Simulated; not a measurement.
# La2Se6Y2, ωPBEh: a self-consistent calculation at fixed positions

Program: an electronic-structure code (development build), plane waves with its own PAW datasets. The cell is a known structure type with other elements put in, then strained and with its atoms displaced. It was generated, and needn't be a real material.

## Input

Lengths are in Å, energies in eV and positions fractional. Keys for the starting density, mixing and convergence are left out.

```yaml
crystal:
  lattice:
    - [4.15739, 0.00398, 0.000622]
    - [2.07228, -6.690405, 3.0e-06]
    - [-0.001522, -0.000467, -10.157085]
  atoms:
    - { symbol: La, position: [0.7741, 0.46462, 0.761239] }
    - { symbol: La, position: [0.181369, 0.50506, 0.263315] }
    - { symbol: Se, position: [0.076269, 0.808148, 0.729443] }
    - { symbol: Se, position: [0.920372, 0.127121, 0.231342] }
    - { symbol: "Y", position: [0.047171, 0.973072, 0.999219] }
    - { symbol: "Y", position: [0.032565, 0.969862, 0.487121] }
    - { symbol: Se, position: [0.413211, 0.269361, 0.939751] }
    - { symbol: Se, position: [0.702841, 0.714066, 0.410507] }
    - { symbol: Se, position: [0.648376, 0.731234, 0.044442] }
    - { symbol: Se, position: [0.448122, 0.306568, 0.562057] }
kpoints:
  mp_grid: { grid: [4, 2, 1], shift: [0, 0, 0] }
magnetization:
  spin_polarized: false
scf:
  occupations: { method: fermi_dirac }
hamiltonian:
  pseudopotentials: { kind: paw }
  xc: wpbeh
basis:
  ecutwfc: 420
```

## Result

The hybrid ran on the mesh above. Its free energy and density were then corrected to a 5×3×2 mesh, by adding the change that a PBE run showed between the two meshes.

- Free energy: -53040.9356 eV per cell, -5304.0936 eV per atom (its zero depends on the PAW datasets)
- Valence electrons: 140
- k-points at the start of the run: 6
- Spin: not polarised

Electrons near each atom are the smooth valence density's integral over a sphere (radii in Å: La 1.40, Se 1.40, Y 1.40). The spheres may overlap, only waves up to 11 Å⁻¹ are summed, and the values aren't ionic charges.

| Atom | Electrons |
|---|---|
| La 1 | 8.07 |
| La 2 | 8.12 |
| Se 3 | 15.15 |
| Se 4 | 15.17 |
| Y 5 | 8.92 |
| Y 6 | 8.78 |
| Se 7 | 15.13 |
| Se 8 | 15.30 |
| Se 9 | 15.19 |
| Se 10 | 15.09 |

Long-wave Fourier components of the smooth valence density, as its integral over the cell times exp(-iG·r), in electrons:

| h k l | d, Å | Re | Im |
|---|---|---|---|
| 0 0 1 | 10.157 | 1.63 | -1.63 |
| 0 1 0 | 6.692 | 4.61 | 5.33 |
| 0 1 1 | 5.589 | 5.06 | -7.82 |
| 0 1 -1 | 5.588 | 4.53 | 3.57 |
| 0 0 2 | 5.079 | 12.3 | 1.69 |
| 0 1 2 | 4.046 | 1.39 | -4.43 |
| 0 1 -2 | 4.045 | 8.09 | 2.91 |
| 1 0 0 | 3.972 | 4.47 | 9.17 |
| 1 1 0 | 3.968 | 8.04 | 12.7 |
| 1 0 -1 | 3.700 | -17.8 | 5.12 |
| 1 0 1 | 3.699 | 10.9 | -7.47 |
| 1 1 -1 | 3.696 | 11.9 | -12.9 |
| 1 1 1 | 3.696 | -20.4 | -1.05 |
| 0 0 3 | 3.386 | 10.5 | -0.20 |

This state isn't known to be the ground state.
